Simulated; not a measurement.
# Os2Ti2, a composed functional: a self-consistent calculation at fixed positions

Program: an electronic-structure code (development build), plane waves with its own PAW datasets. The cell is strained, with displaced atoms. It was generated, and needn't be a real material.

## Input

Lengths are in Å, energies in eV and positions fractional. Keys for the starting density, mixing and convergence are left out.

```yaml
crystal:
  lattice:
    - [2.981671, 0.030298, -3.131004]
    - [-0.001607, 3.090062, -0.031905]
    - [2.942752, -0.033512, 3.092084]
  atoms:
    - { symbol: Os, position: [0.001916, 0.01419, 0.007707], spin: 2.0 }
    - { symbol: Os, position: [0.514188, 0.021171, 0.488002], spin: -2.0 }
    - { symbol: Ti, position: [0.943788, 0.466245, 0.499432], spin: 1.0 }
    - { symbol: Ti, position: [0.483289, 0.48194, 0.995264], spin: -1.0 }
kpoints:
  mp_grid: { grid: [3, 4, 3], shift: [0, 0, 0] }
magnetization:
  spin_polarized: true
scf:
  occupations: { method: fermi_dirac, width: 0.0113 }
hamiltonian:
  pseudopotentials: { kind: paw }
  xc: { preset: r2scan0, exx: 0.18 }
basis:
  ecutwfc: 500
```

## Result

The hybrid ran on the mesh above. Its free energy and density were then corrected to a 4×6×4 mesh, by adding the change that an r2SCAN run showed between the two meshes.

- Free energy: -27798.9638 eV per cell, -6949.7410 eV per atom (its zero depends on the PAW datasets)
- Valence electrons: 56
- k-points at the start of the run: 19
- Spin: collinear
- Total spin moment of the cell: about 0.0 μB

Electrons near each atom are the smooth valence density's integral over a sphere (radii in Å: Os 1.40, Ti 1.40). The spheres may overlap, only waves up to 11 Å⁻¹ are summed, and the values aren't ionic charges. The spin moments are the program's own, from other spheres that don't overlap.

| Atom | Electrons | Spin moment, μB |
|---|---|---|
| Os 1 | 15.12 | 0.01 |
| Os 2 | 15.22 | 0.01 |
| Ti 3 | 11.55 | -0.02 |
| Ti 4 | 11.38 | -0.04 |

Long-wave Fourier components of the smooth valence density, as its integral over the cell times exp(-iG·r), in electrons:

| h k l | d, Å | Re | Im |
|---|---|---|---|
| 1 0 0 | 4.318 | -0.46 | 3.17 |
| 0 0 1 | 4.263 | 0.01 | -1.25 |
| 1 0 -1 | 3.111 | 4.34 | -4.40 |
| 0 1 0 | 3.090 | 4.04 | -4.57 |
| 1 0 1 | 2.962 | 4.10 | -4.21 |
| 1 1 0 | 2.529 | 0.96 | -1.10 |
| 0 1 -1 | 2.520 | 0.05 | 2.00 |
| 1 -1 0 | 2.497 | 0.01 | -0.68 |
| 0 1 1 | 2.484 | -0.14 | -0.12 |
| 1 1 -1 | 2.215 | 21.6 | 1.75 |
| 1 -1 -1 | 2.170 | 22.0 | 1.07 |
| 2 0 0 | 2.159 | 20.5 | 3.27 |
| 1 -1 1 | 2.139 | 21.6 | 1.70 |
| 1 1 1 | 2.137 | 20.5 | 2.32 |

This state isn't known to be the ground state.
